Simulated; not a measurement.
# Bi2Gd2, PBE +U with spin-orbit coupling: a self-consistent calculation at fixed positions

Program: an electronic-structure code (development build), plane waves with its own PAW datasets. The cell is a known structure type with other elements put in, at an estimated volume. It was generated, and needn't be a real material.

## Input

Lengths are in Å, energies in eV and positions fractional. Keys for the starting density, mixing and convergence are left out.

```yaml
crystal:
  lattice:
    - [7.919502, 0.0, 0.0]
    - [0.0, 3.959751, 0.0]
    - [0.0, 0.0, 3.959751]
  atoms:
    - { symbol: Bi, position: [0.0, 0.0, 0.0] }
    - { symbol: Bi, position: [0.5, 0.0, 0.0] }
    - { symbol: Gd, position: [0.25, 0.5, 0.5], spin: 7, spin_axis: [0.15654, 0.5853, 0.79556] }
    - { symbol: Gd, position: [0.75, 0.5, 0.5], spin: 7, spin_axis: [-0.80609, 0.53988, -0.24237] }
kpoints:
  mp_grid: { grid: [3, 5, 5], shift: [0.5, 0.5, 0.5] }
magnetization:
  noncollinear: true
  spin_orbit: true
scf:
  occupations: { method: fermi_dirac }
hamiltonian:
  pseudopotentials: { kind: paw_fr }
  xc: pbe
  hubbard:
    projectors: all-electron-ortho-atomic
    sites: [{ species: Gd, l: f, u_eff: 3.72 }]
basis:
  ecutwfc: 420
```

## Result

- Free energy: -43563.9848 eV per cell, -10890.9962 eV per atom (its zero depends on the PAW datasets)
- Energy extrapolated to zero smearing: -43563.9295 eV per cell
- Valence electrons: 66
- k-points at the start of the run: 38
- Spin: spinor wavefunctions
- Total spin moment of the cell: about (-5.1, 1.6, -0.1) μB

Electrons near each atom are the smooth valence density's integral over a sphere (radii in Å: Bi 1.40, Gd 1.40). The spheres may overlap, only waves up to 11 Å⁻¹ are summed, and the values aren't ionic charges. The spin moments are the program's own, under a smooth weight round each atom that overlaps its neighbours', so an atom can show some of a neighbour's spin and they needn't add up to the total.

| Atom | Electrons | Spin moment (x, y, z), μB |
|---|---|---|
| Bi 1 | 12.98 | 0.01, 0.00, 0.00 |
| Bi 2 | 12.98 | 0.01, 0.00, 0.00 |
| Gd 3 | 15.62 | -2.29, 1.40, 6.29 |
| Gd 4 | 15.62 | -2.37, 0.11, -6.41 |

Eigenvalues of the Hubbard occupation matrices (spin and orbital together):

- Gd 3 4f: 0.00 0.00 0.00 0.00 0.00 0.00 0.02 1.00 1.00 1.00 1.00 1.00 1.00 1.00
- Gd 4 4f: 0.00 0.00 0.00 0.00 0.00 0.00 0.02 1.00 1.00 1.00 1.00 1.00 1.00 1.00

Long-wave Fourier components of the smooth valence density, as its integral over the cell times exp(-iG·r), in electrons:

| h k l | d, Å | Re | Im |
|---|---|---|---|
| 0 0 1 | 3.960 | -4.83 | 0.00 |
| 0 1 0 | 3.960 | -4.83 | 0.00 |
| 2 0 0 | 3.960 | -4.82 | 0.00 |
| 0 1 1 | 2.800 | 34.1 | 0.00 |
| 0 1 -1 | 2.800 | 34.1 | 0.00 |
| 2 0 1 | 2.800 | 34.1 | 0.00 |
| 2 0 -1 | 2.800 | 34.1 | 0.00 |
| 2 1 0 | 2.800 | 34.1 | 0.00 |
| 2 -1 0 | 2.800 | 34.1 | 0.00 |
| 2 1 1 | 2.286 | -4.83 | 0.00 |
| 2 1 -1 | 2.286 | -4.83 | 0.00 |
| 2 -1 1 | 2.286 | -4.83 | 0.00 |
| 2 -1 -1 | 2.286 | -4.83 | 0.00 |
| 0 0 2 | 1.980 | 21.2 | 0.00 |

This state isn't known to be the ground state.
